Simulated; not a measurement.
# YB6, PBE with spin-orbit coupling: a self-consistent calculation at fixed positions

Program: an electronic-structure code (development build), plane waves with its own PAW datasets. The cell matches entry 5910044 of the Crystallography Open Database, at 1.032 times its volume per atom.

## Input

Lengths are in Å, energies in eV and positions fractional. Keys for the starting density, mixing and convergence are left out.

```yaml
crystal:
  lattice:
    - [4.11282884, 0.0, 0.0]
    - [0.0, 4.11282884, 0.0]
    - [0.0, 0.0, 4.11282884]
  atoms:
    - { symbol: "Y", position: [0.0, 0.0, 0.0] }
    - { symbol: B, position: [0.5, 0.5, 0.207] }
    - { symbol: B, position: [0.5, 0.5, 0.793] }
    - { symbol: B, position: [0.207, 0.5, 0.5] }
    - { symbol: B, position: [0.793, 0.5, 0.5] }
    - { symbol: B, position: [0.5, 0.207, 0.5] }
    - { symbol: B, position: [0.5, 0.793, 0.5] }
kpoints:
  mp_grid: { grid: [5, 5, 5], shift: [0.5, 0.5, 0.5] }
magnetization:
  noncollinear: true
  spin_orbit: true
scf:
  occupations: { method: fermi_dirac }
hamiltonian:
  pseudopotentials: { kind: paw_fr }
  xc: pbe
basis:
  ecutwfc: 420
```

## Result

- Free energy: -4787.4772 eV per cell, -683.9253 eV per atom (its zero depends on the PAW datasets)
- Energy extrapolated to zero smearing: -4787.4590 eV per cell
- Valence electrons: 29
- k-points at the start of the run: 10
- Spin: spinor wavefunctions, with every site's spin moment under 0.01 μB

Electrons near each atom are the smooth valence density's integral over a sphere (radii in Å: Y 1.40, B 1.15). The spheres may overlap, only waves up to 11 Å⁻¹ are summed, and the values aren't ionic charges.

| Atom | Electrons |
|---|---|
| Y 1 | 8.71 |
| B 2 | 3.71 |
| B 3 | 3.71 |
| B 4 | 3.71 |
| B 5 | 3.71 |
| B 6 | 3.71 |
| B 7 | 3.71 |

Long-wave Fourier components of the smooth valence density, as its integral over the cell times exp(-iG·r), in electrons:

| h k l | d, Å | Re | Im |
|---|---|---|---|
| 0 0 1 | 4.113 | -0.08 | 0.00 |
| 0 1 0 | 4.113 | -0.08 | 0.00 |
| 1 0 0 | 4.113 | -0.08 | 0.00 |
| 0 1 1 | 2.908 | 6.25 | 0.00 |
| 0 1 -1 | 2.908 | 6.25 | 0.00 |
| 1 0 1 | 2.908 | 6.25 | 0.00 |
| 1 0 -1 | 2.908 | 6.25 | 0.00 |
| 1 1 0 | 2.908 | 6.25 | 0.00 |
| 1 -1 0 | 2.908 | 6.25 | 0.00 |
| 1 1 1 | 2.374 | 5.32 | 0.00 |
| 1 1 -1 | 2.374 | 5.32 | 0.00 |
| 1 -1 1 | 2.374 | 5.32 | 0.00 |
| 1 -1 -1 | 2.374 | 5.32 | 0.00 |
| 0 0 2 | 2.056 | 4.42 | 0.00 |

This state isn't known to be the ground state.
